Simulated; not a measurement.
# Hf2Co4, a composed functional: a self-consistent calculation at fixed positions

Program: an electronic-structure code (development build), plane waves with its own PAW datasets. The cell is strained, with displaced atoms. It was generated, and needn't be a real material.

## Input

Lengths are in Å, energies in eV and positions fractional. Keys for the starting density, mixing and convergence are left out.

```yaml
crystal:
  lattice:
    - [-0.071159, 3.340411, 3.458541]
    - [3.370737, -0.054576, 3.441959]
    - [3.389791, 3.342883, -0.07363]
  atoms:
    - { symbol: Hf, position: [0.0129, 0.997317, 0.992227] }
    - { symbol: Hf, position: [0.245398, 0.248872, 0.254243] }
    - { symbol: Co, position: [0.625603, 0.629586, 0.623987] }
    - { symbol: Co, position: [0.124912, 0.634095, 0.601522] }
    - { symbol: Co, position: [0.615294, 0.624736, 0.127125] }
    - { symbol: Co, position: [0.628555, 0.130291, 0.616235] }
kpoints:
  mp_grid: { grid: [5, 5, 5], shift: [0.5, 0.5, 0.5] }
magnetization:
  spin_polarized: false
scf:
  occupations: { method: fermi_dirac }
  lower_state_search: "off"
hamiltonian:
  pseudopotentials: { kind: paw }
  xc: { exchange: b88, correlation: pbe }
basis:
  ecutwfc: 420
```

## Result

- Free energy: -52051.3030 eV per cell, -8675.2172 eV per atom (its zero depends on the PAW datasets)
- Energy extrapolated to zero smearing: -52051.1660 eV per cell
- Valence electrons: 120
- k-points at the start of the run: 63
- Spin: not polarised

Electrons near each atom are the smooth valence density's integral over a sphere (radii in Å: Hf 1.40, Co 1.39). The spheres may overlap, only waves up to 11 Å⁻¹ are summed, and the values aren't ionic charges.

| Atom | Electrons |
|---|---|
| Hf 1 | 24.14 |
| Hf 2 | 24.15 |
| Co 3 | 17.17 |
| Co 4 | 17.18 |
| Co 5 | 17.16 |
| Co 6 | 17.16 |

Long-wave Fourier components of the smooth valence density, as its integral over the cell times exp(-iG·r), in electrons:

| h k l | d, Å | Re | Im |
|---|---|---|---|
| 0 0 1 | 3.987 | -2.50 | -1.55 |
| 1 0 0 | 3.985 | 0.38 | -2.20 |
| 0 1 0 | 3.961 | 0.85 | 0.67 |
| 1 1 1 | 3.876 | 1.64 | -1.80 |
| 1 1 0 | 3.486 | 1.91 | -1.92 |
| 0 1 1 | 3.415 | 0.74 | 1.67 |
| 1 0 1 | 3.368 | -2.16 | -0.80 |
| 1 0 -1 | 2.472 | 29.9 | -1.27 |
| 0 1 -1 | 2.443 | 29.4 | -1.82 |
| 1 -1 0 | 2.417 | 29.3 | -0.94 |
| 1 2 1 | 2.408 | 29.3 | 2.18 |
| 2 1 1 | 2.402 | 29.1 | -0.57 |
| 1 1 2 | 2.379 | 28.6 | 3.24 |
| 1 1 -1 | 2.114 | 26.2 | -29.7 |

This state isn't known to be the ground state.
